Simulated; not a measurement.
# Cs2Cu2Nb2S6, a composed functional: a self-consistent calculation at fixed positions

Program: an electronic-structure code (development build), plane waves with its own PAW datasets. The cell is a known structure type with other elements put in, then strained and with its atoms displaced. It was generated, and needn't be a real material.

## Input

Lengths are in Å, energies in eV and positions fractional. Keys for the starting density, mixing and convergence are left out.

```yaml
crystal:
  lattice:
    - [3.851377, -0.007855, -0.009531]
    - [1.94071, -7.356348, -0.006539]
    - [0.024529, -0.002387, -9.897672]
  atoms:
    - { symbol: Cs, position: [0.711304, 0.486085, 0.728998] }
    - { symbol: Cs, position: [0.227297, 0.482945, 0.240701] }
    - { symbol: Cu, position: [0.426199, 0.050561, 0.733794] }
    - { symbol: Cu, position: [0.533613, 0.960436, 0.23494] }
    - { symbol: Nb, position: [0.977349, 0.023091, 0.007161] }
    - { symbol: Nb, position: [0.979149, 0.992289, 0.511501] }
    - { symbol: S, position: [0.044852, 0.877942, 0.775078] }
    - { symbol: S, position: [0.90983, 0.103909, 0.24527] }
    - { symbol: S, position: [0.372094, 0.227566, 0.937161] }
    - { symbol: S, position: [0.546296, 0.788794, 0.422524] }
    - { symbol: S, position: [0.654406, 0.793945, 0.053416] }
    - { symbol: S, position: [0.4118, 0.260585, 0.552949] }
kpoints:
  mp_grid: { grid: [5, 3, 2], shift: [0.5, 0.0, 0.0] }
magnetization:
  spin_polarized: false
scf:
  occupations: { method: fermi_dirac, width: 0.0115 }
  lower_state_search: "off"
hamiltonian:
  pseudopotentials: { kind: paw }
  xc: { exchange: { rpw86: 0.24, rpbe: 0.76 }, correlation: lyp }
total_charge: 2
basis:
  ecutwfc: 420
```

## Result

- Free energy: -39258.0084 eV per cell, -3271.5007 eV per atom (its zero depends on the PAW datasets)
- Energy extrapolated to zero smearing: -39258.0084 eV per cell
- Valence electrons: 116
- k-points at the start of the run: 16
- Spin: not polarised

Electrons near each atom are the smooth valence density's integral over a sphere (radii in Å: Cs 1.40, Cu 1.40, Nb 1.40, S 1.32). The spheres may overlap, only waves up to 11 Å⁻¹ are summed, and the values aren't ionic charges.

| Atom | Electrons |
|---|---|
| Cs 1 | 6.71 |
| Cs 2 | 6.66 |
| Cu 3 | 18.63 |
| Cu 4 | 19.16 |
| Nb 5 | 11.09 |
| Nb 6 | 10.83 |
| S 7 | 5.36 |
| S 8 | 5.63 |
| S 9 | 5.34 |
| S 10 | 5.33 |
| S 11 | 5.39 |
| S 12 | 5.23 |

Long-wave Fourier components of the smooth valence density, as its integral over the cell times exp(-iG·r), in electrons:

| h k l | d, Å | Re | Im |
|---|---|---|---|
| 0 0 1 | 9.898 | 0.59 | -0.27 |
| 0 1 0 | 7.352 | 53.5 | -3.54 |
| 0 1 1 | 5.903 | 12.5 | -1.44 |
| 0 1 -1 | 5.901 | -8.25 | 1.12 |
| 0 0 2 | 4.949 | -21.3 | -8.69 |
| 0 1 2 | 4.106 | -10.1 | -4.80 |
| 0 1 -2 | 4.104 | -6.22 | 5.21 |
| 1 1 0 | 3.729 | -18.1 | 1.04 |
| 1 0 0 | 3.722 | -18.4 | -1.14 |
| 0 2 0 | 3.676 | 38.5 | 1.30 |
| 1 1 1 | 3.495 | 2.01 | 2.80 |
| 1 0 1 | 3.489 | 10.2 | 2.10 |
| 1 1 -1 | 3.484 | -5.79 | -2.11 |
| 1 0 -1 | 3.478 | -5.62 | 0.88 |

This state isn't known to be the ground state.
